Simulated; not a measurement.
# K2OsC2O6, a composed functional: a self-consistent calculation at fixed positions

Program: an electronic-structure code (development build), plane waves with its own PAW datasets. The cell is a known structure type with other elements put in, then strained and with its atoms displaced. It was generated, and needn't be a real material.

## Input

Lengths are in Å, energies in eV and positions fractional. Keys for the starting density, mixing and convergence are left out.

```yaml
crystal:
  lattice:
    - [5.239717, 0.052479, 0.092094]
    - [-2.574411, 4.594594, 0.01262]
    - [-2.502801, 1.588997, 6.121893]
  atoms:
    - { symbol: K, position: [0.147239, 0.78974, 0.582067] }
    - { symbol: K, position: [0.840922, 0.23609, 0.40826] }
    - { symbol: Os, position: [0.008714, 0.977661, 0.021298] }
    - { symbol: C, position: [0.4015, 0.587604, 0.227797] }
    - { symbol: C, position: [0.601301, 0.461615, 0.740041] }
    - { symbol: O, position: [0.723676, 0.682328, 0.235987] }
    - { symbol: O, position: [0.305237, 0.797965, 0.200202] }
    - { symbol: O, position: [0.176913, 0.274969, 0.228239] }
    - { symbol: O, position: [0.306967, 0.276442, 0.795167] }
    - { symbol: O, position: [0.69675, 0.212663, 0.770721] }
    - { symbol: O, position: [0.782156, 0.696077, 0.758479] }
kpoints:
  mp_grid: { grid: [4, 4, 3], shift: [0.5, 0.0, 0.5] }
magnetization:
  spin_polarized: false
scf:
  occupations: { method: cold, width: 0.0598 }
  lower_state_search: "off"
hamiltonian:
  pseudopotentials: { kind: paw }
  xc:
    exchange: { pbe: { weight: 1.0, kappa: 0.87, mu: 0.1802 } }
    correlation: lda
basis:
  ecutwfc: 420
```

## Result

- Free energy: -18448.4548 eV per cell, -1677.1323 eV per atom (its zero depends on the PAW datasets)
- Energy extrapolated to zero smearing: -18448.4548 eV per cell
- Valence electrons: 78
- k-points at the start of the run: 24
- Spin: not polarised

Electrons near each atom are the smooth valence density's integral over a sphere (radii in Å: K 1.40, Os 1.40, C 1.06, O 0.95). The spheres may overlap, only waves up to 11 Å⁻¹ are summed, and the values aren't ionic charges.

| Atom | Electrons |
|---|---|
| K 1 | 7.93 |
| K 2 | 7.95 |
| Os 3 | 14.65 |
| C 4 | 4.52 |
| C 5 | 5.31 |
| O 6 | 5.75 |
| O 7 | 5.89 |
| O 8 | 5.72 |
| O 9 | 5.74 |
| O 10 | 5.67 |
| O 11 | 6.14 |

Long-wave Fourier components of the smooth valence density, as its integral over the cell times exp(-iG·r), in electrons:

| h k l | d, Å | Re | Im |
|---|---|---|---|
| 0 0 1 | 6.144 | 6.56 | -2.06 |
| 1 0 0 | 4.502 | 12.2 | 0.41 |
| 0 1 0 | 4.455 | 6.15 | 1.32 |
| 1 -1 -1 | 4.371 | 4.80 | -0.56 |
| 0 1 1 | 4.170 | 14.6 | -0.01 |
| 1 -1 0 | 4.085 | 13.4 | -5.16 |
| 1 0 -1 | 4.045 | 11.0 | 0.54 |
| 1 0 1 | 3.324 | -3.16 | -6.13 |
| 0 1 -1 | 3.223 | 3.02 | 2.00 |
| 1 -1 -2 | 3.199 | 1.15 | 0.36 |
| 0 0 2 | 3.072 | -15.7 | -3.58 |
| 0 1 2 | 2.916 | 29.2 | -1.16 |
| 1 -1 1 | 2.881 | 26.1 | -0.80 |
| 1 0 -2 | 2.818 | 24.6 | -0.31 |

This state isn't known to be the ground state.
